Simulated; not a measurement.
# As2Cd4Cl4O6, BLYP: a self-consistent calculation at fixed positions

Program: an electronic-structure code (development build), plane waves with its own PAW datasets. The cell is a known structure type with other elements put in, at an estimated volume. It was generated, and needn't be a real material.

## Input

Lengths are in Å, energies in eV and positions fractional. Keys for the starting density, mixing and convergence are left out.

```yaml
crystal:
  lattice:
    - [6.302888, 0.0, 0.0]
    - [0.82062, 6.370652, 0.0]
    - [2.864049, 2.586035, 6.832943]
  atoms:
    - { symbol: As, position: [0.22714, 0.23982, 0.75794] }
    - { symbol: As, position: [0.77286, 0.76018, 0.24206] }
    - { symbol: Cd, position: [0.71739, 0.55894, 0.73304] }
    - { symbol: Cd, position: [0.28261, 0.44106, 0.26696] }
    - { symbol: Cd, position: [0.27495, 0.82169, 0.53835] }
    - { symbol: Cd, position: [0.72505, 0.17831, 0.46165] }
    - { symbol: Cl, position: [0.14839, 0.07679, 0.24609] }
    - { symbol: Cl, position: [0.85161, 0.92321, 0.75391] }
    - { symbol: Cl, position: [0.69513, 0.30414, 0.08531] }
    - { symbol: Cl, position: [0.30487, 0.69586, 0.91469] }
    - { symbol: O, position: [0.5112, 0.3359, 0.7027] }
    - { symbol: O, position: [0.4888, 0.6641, 0.2973] }
    - { symbol: O, position: [0.3342, 0.1641, 0.5339] }
    - { symbol: O, position: [0.6658, 0.8359, 0.4661] }
    - { symbol: O, position: [0.0931, 0.5028, 0.6465] }
    - { symbol: O, position: [0.9069, 0.4972, 0.3535] }
kpoints:
  mp_grid: { grid: [3, 3, 3], shift: [0.5, 0.0, 0.5] }
magnetization:
  spin_polarized: false
scf:
  occupations: { method: fermi_dirac }
  lower_state_search: "off"
hamiltonian:
  pseudopotentials: { kind: paw }
  xc: blyp
basis:
  ecutwfc: 420
```

## Result

- Free energy: -50568.6419 eV per cell, -3160.5401 eV per atom (its zero depends on the PAW datasets)
- Energy extrapolated to zero smearing: -50568.5014 eV per cell
- Valence electrons: 174
- k-points at the start of the run: 14
- Spin: not polarised

Electrons near each atom are the smooth valence density's integral over a sphere (radii in Å: As 1.40, Cd 1.40, Cl 1.28, O 0.95). The spheres may overlap, only waves up to 11 Å⁻¹ are summed, and the values aren't ionic charges.

| Atom | Electrons |
|---|---|
| As 1 | 14.70 |
| As 2 | 14.70 |
| Cd 3 | 18.69 |
| Cd 4 | 18.69 |
| Cd 5 | 18.69 |
| Cd 6 | 18.69 |
| Cl 7 | 6.23 |
| Cl 8 | 6.23 |
| Cl 9 | 6.23 |
| Cl 10 | 6.23 |
| O 11 | 5.65 |
| O 12 | 5.65 |
| O 13 | 5.68 |
| O 14 | 5.68 |
| O 15 | 5.66 |
| O 16 | 5.66 |

Long-wave Fourier components of the smooth valence density, as its integral over the cell times exp(-iG·r), in electrons:

| h k l | d, Å | Re | Im |
|---|---|---|---|
| 0 0 1 | 6.833 | -48.3 | 0.00 |
| 0 1 0 | 5.958 | -20.6 | 0.00 |
| 1 0 0 | 5.868 | -13.5 | 0.00 |
| 0 1 1 | 5.573 | -5.74 | 0.00 |
| 1 0 1 | 5.483 | 8.28 | 0.00 |
| 1 1 1 | 4.735 | 14.5 | 0.00 |
| 1 -1 0 | 4.202 | 12.3 | 0.00 |
| 1 1 0 | 4.160 | -3.54 | 0.00 |
| 0 1 -1 | 3.864 | -15.7 | 0.00 |
| 1 0 -1 | 3.844 | 3.56 | 0.00 |
| 1 1 2 | 3.669 | 35.2 | 0.00 |
| 1 -1 -1 | 3.583 | -4.11 | 0.00 |
| 1 -1 1 | 3.575 | 45.0 | 0.00 |
| 0 1 2 | 3.556 | 40.9 | 0.00 |

This state isn't known to be the ground state.
